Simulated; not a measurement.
# O8V4, r2SCAN: a self-consistent calculation at fixed positions

Program: an electronic-structure code (development build), plane waves with its own PAW datasets. The cell is strained, with displaced atoms. It was generated, and needn't be a real material.

## Input

Lengths are in Å, energies in eV and positions fractional. Keys for the starting density, mixing and convergence are left out.

```yaml
crystal:
  lattice:
    - [4.4829004, 2.84731622, 0.00229079]
    - [4.49000616, -2.85851553, 0.02171176]
    - [0.01146636, 0.01524311, -4.47654979]
  atoms:
    - { symbol: O, position: [0.12338798, 0.12421497, 0.22153851] }
    - { symbol: O, position: [0.87699079, 0.87757962, 0.7812741] }
    - { symbol: V, position: [0.26058262, 0.74204212, 0.99621065] }
    - { symbol: V, position: [0.7341927, 0.26845688, 0.00395608] }
    - { symbol: V, position: [0.24136696, 0.24037286, 0.49053192] }
    - { symbol: V, position: [0.76029333, 0.75846451, 0.50614453] }
    - { symbol: O, position: [0.37570761, 0.89871576, 0.69763895] }
    - { symbol: O, position: [0.09851382, 0.62730323, 0.30430832] }
    - { symbol: O, position: [0.62670562, 0.09816227, 0.30772982] }
    - { symbol: O, position: [0.9019023, 0.37215807, 0.6910032] }
    - { symbol: O, position: [0.6151122, 0.59693023, 0.19489243] }
    - { symbol: O, position: [0.38701225, 0.39463839, 0.80352082] }
kpoints:
  mp_grid: { grid: [4, 4, 4], shift: [0.5, 0.0, 0.0] }
magnetization:
  spin_polarized: false
scf:
  occupations: { method: cold, width: 0.0968 }
  lower_state_search: "off"
hamiltonian:
  pseudopotentials: { kind: paw }
  xc: r2scan
basis:
  ecutwfc: 500
```

## Result

- Free energy: -16225.5490 eV per cell, -1352.1291 eV per atom (its zero depends on the PAW datasets)
- Energy extrapolated to zero smearing: -16225.5511 eV per cell
- Valence electrons: 100
- k-points at the start of the run: 32
- Spin: not polarised

Electrons near each atom are the smooth valence density's integral over a sphere (radii in Å: O 0.95, V 1.40). The spheres may overlap, only waves up to 11 Å⁻¹ are summed, and the values aren't ionic charges.

| Atom | Electrons |
|---|---|
| O 1 | 5.90 |
| O 2 | 5.87 |
| V 3 | 13.42 |
| V 4 | 13.51 |
| V 5 | 14.23 |
| V 6 | 14.14 |
| O 7 | 5.81 |
| O 8 | 5.80 |
| O 9 | 5.81 |
| O 10 | 5.80 |
| O 11 | 5.83 |
| O 12 | 5.80 |

Long-wave Fourier components of the smooth valence density, as the integral over the cell of the density times exp(-iG·r), in electrons:

| h k l | d, Å | Re | Im |
|---|---|---|---|
| 0 1 0 | 4.820 | -0.33 | -0.14 |
| 1 0 0 | 4.809 | 0.25 | 0.05 |
| 1 1 0 | 4.487 | -0.57 | -0.24 |
| 0 0 1 | 4.476 | -1.75 | -0.20 |
| 0 1 -1 | 3.290 | -2.79 | 0.03 |
| 1 0 1 | 3.286 | -3.97 | -0.29 |
| 0 1 1 | 3.271 | -5.39 | 0.40 |
| 1 0 -1 | 3.268 | -4.23 | 0.03 |
| 1 1 -1 | 3.169 | 35.7 | -0.37 |
| 1 1 1 | 3.169 | 34.8 | -0.18 |
| 1 -1 0 | 2.853 | 0.44 | -0.99 |
| 1 2 0 | 2.652 | -7.48 | 0.33 |
| 2 1 0 | 2.646 | -6.82 | 0.13 |
| 1 -1 1 | 2.413 | -19.0 | -0.87 |

This state isn't known to be the ground state.
